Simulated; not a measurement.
# F6NiCu, BLYP: a self-consistent calculation at fixed positions

Program: an electronic-structure code (development build), plane waves with its own PAW datasets. The cell is a known structure type with other elements put in, at an estimated volume. It was generated, and needn't be a real material.

## Input

Lengths are in Å, energies in eV and positions fractional. Keys for the starting density, mixing and convergence are left out.

```yaml
crystal:
  lattice:
    - [2.84612284, 1.42539429, 4.04027492]
    - [-2.14289497, 4.33011796, 0.0]
    - [-2.36189024, 1.42539429, 4.04027492]
  atoms:
    - { symbol: F, position: [0.748, 0.247, 0.123] }
    - { symbol: F, position: [0.252, 0.753, 0.877] }
    - { symbol: F, position: [0.737, 0.61, 0.529] }
    - { symbol: F, position: [0.263, 0.39, 0.471] }
    - { symbol: Ni, position: [0.5, 0.5, 0.0] }
    - { symbol: Cu, position: [0.0, 0.0, 0.0] }
    - { symbol: F, position: [0.25, 0.133, 0.114] }
    - { symbol: F, position: [0.75, 0.867, 0.886] }
kpoints:
  mp_grid: { grid: [4, 5, 5], shift: [0.5, 0.0, 0.0] }
magnetization:
  spin_polarized: false
scf:
  occupations: { method: fermi_dirac, width: 0.0804 }
  lower_state_search: "off"
hamiltonian:
  pseudopotentials: { kind: paw }
  xc: blyp
basis:
  ecutwfc: 420
```

## Result

- Free energy: -17342.8627 eV per cell, -2167.8578 eV per atom (its zero depends on the PAW datasets)
- Energy extrapolated to zero smearing: -17342.8025 eV per cell
- Valence electrons: 79
- k-points at the start of the run: 50
- Spin: not polarised

Electrons near each atom are the smooth valence density's integral over a sphere (radii in Å: F 0.96, Ni 1.38, Cu 1.40). The spheres may overlap, only waves up to 11 Å⁻¹ are summed, and the values aren't ionic charges.

| Atom | Electrons |
|---|---|
| F 1 | 6.69 |
| F 2 | 6.69 |
| F 3 | 6.68 |
| F 4 | 6.68 |
| Ni 5 | 18.74 |
| Cu 6 | 19.51 |
| F 7 | 6.69 |
| F 8 | 6.69 |

Long-wave Fourier components of the smooth valence density, as its integral over the cell times exp(-iG·r), in electrons:

| h k l | d, Å | Re | Im |
|---|---|---|---|
| 1 0 0 | 4.381 | -0.16 | 0.00 |
| 1 0 1 | 4.040 | 0.19 | 0.00 |
| 0 1 1 | 3.985 | 0.78 | 0.00 |
| 0 0 1 | 3.667 | 35.4 | 0.00 |
| 1 1 1 | 3.516 | 34.5 | 0.00 |
| 1 -1 0 | 3.514 | 34.4 | 0.00 |
| 1 1 0 | 2.643 | 22.7 | 0.00 |
| 1 -1 -1 | 2.589 | 20.2 | 0.00 |
| 2 0 1 | 2.562 | 20.7 | 0.00 |
| 1 -1 1 | 2.488 | 14.1 | 0.00 |
| 1 1 2 | 2.444 | 10.2 | 0.00 |
| 0 2 1 | 2.415 | 10.8 | 0.00 |
| 1 0 -1 | 2.284 | 2.88 | 0.00 |
| 0 1 -1 | 2.205 | 23.5 | 0.00 |

This state isn't known to be the ground state.
